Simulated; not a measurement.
# F6MnRb2Na, r2SCAN: a self-consistent calculation at fixed positions

Program: an electronic-structure code (development build), plane waves with its own PAW datasets. The cell is strained, with displaced atoms. It was generated, and needn't be a real material.

## Input

Lengths are in Å, energies in eV and positions fractional. Keys for the starting density, mixing and convergence are left out.

```yaml
crystal:
  lattice:
    - [-0.080094, 5.940179, 0.131805]
    - [6.135304, -0.080094, -0.059149]
    - [3.070904, 2.833556, -4.30775]
  atoms:
    - { symbol: F, position: [0.247427, 0.219919, 0.537243] }
    - { symbol: F, position: [0.762871, 0.763033, 0.457836] }
    - { symbol: Mn, position: [0.994303, 0.003835, 0.002959] }
    - { symbol: Rb, position: [0.780961, 0.267069, 0.485746] }
    - { symbol: Rb, position: [0.246964, 0.745306, 0.506551] }
    - { symbol: F, position: [0.229744, 0.243541, 0.962566] }
    - { symbol: F, position: [0.222164, 0.77556, 0.990921] }
    - { symbol: F, position: [0.777228, 0.775636, 0.02261] }
    - { symbol: F, position: [0.778301, 0.227621, 0.99342] }
    - { symbol: Na, position: [0.476927, 0.486831, 0.008022] }
kpoints:
  mp_grid: { grid: [4, 4, 4], shift: [0.5, 0.0, 0.5] }
magnetization:
  spin_polarized: false
scf:
  occupations: { method: fermi_dirac }
  lower_state_search: "off"
hamiltonian:
  pseudopotentials: { kind: paw }
  xc: r2scan
basis:
  ecutwfc: 500
```

## Result

- Free energy: -16817.1838 eV per cell, -1681.7184 eV per atom (its zero depends on the PAW datasets)
- Energy extrapolated to zero smearing: -16817.0026 eV per cell
- Valence electrons: 84
- k-points at the start of the run: 32
- Spin: not polarised

Electrons near each atom are the smooth valence density's integral over a sphere (radii in Å: F 0.96, Mn 1.40, Rb 1.40, Na 1.40). The spheres may overlap, only waves up to 11 Å⁻¹ are summed, and the values aren't ionic charges.

| Atom | Electrons |
|---|---|
| F 1 | 6.72 |
| F 2 | 6.72 |
| Mn 3 | 15.46 |
| Rb 4 | 7.46 |
| Rb 5 | 7.46 |
| F 6 | 6.76 |
| F 7 | 6.73 |
| F 8 | 6.76 |
| F 9 | 6.74 |
| Na 10 | 8.30 |

Long-wave Fourier components of the smooth valence density, as the integral over the cell of the density times exp(-iG·r), in electrons:

| h k l | d, Å | Re | Im |
|---|---|---|---|
| 0 1 1 | 5.054 | 12.0 | -0.64 |
| 1 0 0 | 5.003 | 11.2 | -0.90 |
| 0 1 0 | 4.965 | 9.02 | -0.91 |
| 1 0 1 | 4.801 | 13.6 | -0.31 |
| 0 0 1 | 4.340 | 20.4 | 0.12 |
| 1 -1 0 | 4.321 | 20.9 | 1.06 |
| 1 1 1 | 4.210 | 21.6 | 3.76 |
| 1 -1 -1 | 3.134 | 15.2 | 2.43 |
| 0 2 1 | 3.066 | 15.6 | 1.45 |
| 1 1 0 | 3.050 | 14.6 | 1.12 |
| 1 -1 1 | 2.995 | 15.0 | 1.34 |
| 1 1 2 | 2.995 | 16.6 | 0.25 |
| 2 0 1 | 2.967 | 15.5 | -0.14 |
| 1 -2 -1 | 2.653 | 1.42 | 1.02 |

This state isn't known to be the ground state. Spin polarisation was switched off, and a magnetic state may lie much lower.
